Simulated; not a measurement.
# SmN, r2SCAN +U with spin-orbit coupling: a self-consistent calculation at fixed positions

Program: an electronic-structure code (development build), plane waves with its own PAW datasets. The cell is a known structure type with other elements put in, at an estimated volume. It was generated, and needn't be a real material.

## Input

Lengths are in Å, energies in eV and positions fractional. Keys for the starting density, mixing and convergence are left out.

```yaml
crystal:
  lattice:
    - [0.0, 2.45986182, 2.45986182]
    - [2.45986182, 0.0, 2.45986182]
    - [2.45986182, 2.45986182, 0.0]
  atoms:
    - { symbol: Sm, position: [0.0, 0.0, 0.0] }
    - { symbol: "N", position: [0.5, 0.5, 0.5] }
kpoints:
  mp_grid: { grid: [6, 6, 6], shift: [0.0, 0.0, 0.0] }
magnetization:
  noncollinear: true
  spin_orbit: true
scf:
  occupations: { method: fermi_dirac }
hamiltonian:
  pseudopotentials: { kind: paw_fr }
  xc: r2scan
  hubbard:
    projectors: all-electron-ortho-atomic
    sites: [{ species: Sm, l: f, u_eff: 7.06 }]
basis:
  ecutwfc: 500
```

## Result

- Free energy: -8621.4240 eV per cell, -4310.7120 eV per atom (its zero depends on the PAW datasets)
- Energy extrapolated to zero smearing: -8621.3789 eV per cell
- Valence electrons: 21
- k-points at the start of the run: 112 (the crystal's symmetry wasn't imposed)
- Spin: spinor wavefunctions, with every site's spin moment under 0.01 μB

Electrons near each atom are the smooth valence density's integral over a sphere (radii in Å: Sm 1.40, N 1.02). The spheres may overlap, only waves up to 11 Å⁻¹ are summed, and the values aren't ionic charges.

| Atom | Electrons |
|---|---|
| Sm 1 | 13.86 |
| N 2 | 4.87 |

Eigenvalues of the Hubbard occupation matrices (spin and orbital together):

- Sm 1 4f: 0.00 0.00 0.01 0.01 0.01 0.01 0.01 0.01 0.66 0.66 0.99 0.99 0.99 0.99

Long-wave Fourier components of the smooth valence density, as its integral over the cell times exp(-iG·r), in electrons:

| h k l | d, Å | Re | Im |
|---|---|---|---|
| 0 0 1 | 2.840 | 4.85 | 0.00 |
| 0 1 0 | 2.840 | 4.89 | 0.00 |
| 1 0 0 | 2.840 | 4.85 | 0.00 |
| 1 1 1 | 2.840 | 4.85 | 0.00 |
| 0 1 1 | 2.460 | 9.87 | 0.00 |
| 1 0 1 | 2.460 | 9.87 | 0.00 |
| 1 1 0 | 2.460 | 9.87 | 0.00 |
| 0 1 -1 | 1.739 | 5.30 | 0.00 |
| 1 0 -1 | 1.739 | 5.32 | 0.00 |
| 1 1 2 | 1.739 | 5.32 | 0.00 |
| 1 2 1 | 1.739 | 5.30 | 0.00 |
| 1 -1 0 | 1.739 | 5.30 | 0.00 |
| 2 1 1 | 1.739 | 5.32 | 0.00 |
| 0 1 2 | 1.483 | 1.54 | 0.00 |

A later search on this cell and these settings reached a state 3124 meV per atom lower, so the state above isn't the ground state. An open f shell has many self-consistent states, and a run often ends in a higher one.
